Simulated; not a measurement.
# F12Cl2Au2, r2SCAN: a self-consistent calculation at fixed positions

Program: an electronic-structure code (development build), plane waves with its own PAW datasets. The cell is a known structure type with other elements put in, then strained and with its atoms displaced. It was generated, and needn't be a real material.

## Input

Lengths are in Å, energies in eV and positions fractional. Keys for the starting density, mixing and convergence are left out.

```yaml
crystal:
  lattice:
    - [5.225463, 0.003252, -0.003169]
    - [0.003501, 5.624729, -0.011975]
    - [-1.671448, -0.018645, 8.255054]
  atoms:
    - { symbol: F, position: [0.375687, 0.042027, 0.287895] }
    - { symbol: F, position: [0.709464, 0.546635, 0.723743] }
    - { symbol: F, position: [0.7824, 0.922798, 0.44407] }
    - { symbol: F, position: [0.148816, 0.398464, 0.587262] }
    - { symbol: F, position: [0.727741, 0.444848, 0.392082] }
    - { symbol: F, position: [0.279398, 0.960002, 0.641121] }
    - { symbol: F, position: [0.279181, 0.014767, 0.972331] }
    - { symbol: F, position: [0.713785, 0.520576, 0.041882] }
    - { symbol: F, position: [0.160786, 0.484266, 0.922809] }
    - { symbol: F, position: [0.758706, 0.921562, 0.101797] }
    - { symbol: Cl, position: [0.442689, 0.261643, 0.689557] }
    - { symbol: Cl, position: [0.53696, 0.74911, 0.312482] }
    - { symbol: Au, position: [0.282609, 0.272641, 0.093205] }
    - { symbol: Au, position: [0.759647, 0.752826, 0.915176] }
    - { symbol: F, position: [0.252077, 0.529922, 0.225918] }
    - { symbol: F, position: [0.759901, 0.044892, 0.78345] }
kpoints:
  mp_grid: { grid: [4, 3, 2], shift: [0.0, 0.5, 0.5] }
magnetization:
  spin_polarized: false
scf:
  occupations: { method: methfessel_paxton, width: 0.0684 }
  lower_state_search: "off"
hamiltonian:
  pseudopotentials: { kind: paw }
  xc: r2scan
basis:
  ecutwfc: 500
```

## Result

- Free energy: -38187.1973 eV per cell, -2386.6998 eV per atom (its zero depends on the PAW datasets)
- Energy extrapolated to zero smearing: -38187.1973 eV per cell
- Valence electrons: 136
- k-points at the start of the run: 12
- Spin: not polarised

Electrons near each atom are the smooth valence density's integral over a sphere (radii in Å: F 0.96, Cl 1.28, Au 1.40). The spheres may overlap, only waves up to 11 Å⁻¹ are summed, and the values aren't ionic charges.

| Atom | Electrons |
|---|---|
| F 1 | 6.68 |
| F 2 | 6.67 |
| F 3 | 6.58 |
| F 4 | 6.57 |
| F 5 | 6.53 |
| F 6 | 6.53 |
| F 7 | 6.83 |
| F 8 | 6.86 |
| F 9 | 6.72 |
| F 10 | 6.77 |
| Cl 11 | 6.06 |
| Cl 12 | 6.20 |
| Au 13 | 18.63 |
| Au 14 | 18.73 |
| F 15 | 6.78 |
| F 16 | 6.68 |

Long-wave Fourier components of the smooth valence density, as its integral over the cell times exp(-iG·r), in electrons:

| h k l | d, Å | Re | Im |
|---|---|---|---|
| 0 0 1 | 8.254 | 27.7 | 0.03 |
| 0 1 0 | 5.625 | -2.51 | 1.04 |
| 1 0 0 | 5.121 | -13.6 | 3.62 |
| 1 0 -1 | 4.801 | 14.3 | -9.28 |
| 0 1 -1 | 4.657 | 2.02 | 1.92 |
| 0 1 1 | 4.639 | -7.16 | 5.17 |
| 0 0 2 | 4.127 | 7.43 | -2.29 |
| 1 0 1 | 4.009 | -11.8 | 6.76 |
| 1 1 0 | 3.787 | -41.8 | 2.77 |
| 1 -1 0 | 3.786 | 29.5 | -1.51 |
| 1 1 -1 | 3.656 | -22.5 | 5.54 |
| 1 -1 -1 | 3.646 | 15.9 | -0.54 |
| 1 0 -2 | 3.580 | 41.1 | 0.95 |
| 0 1 -2 | 3.334 | 21.4 | -0.14 |

This state isn't known to be the ground state.
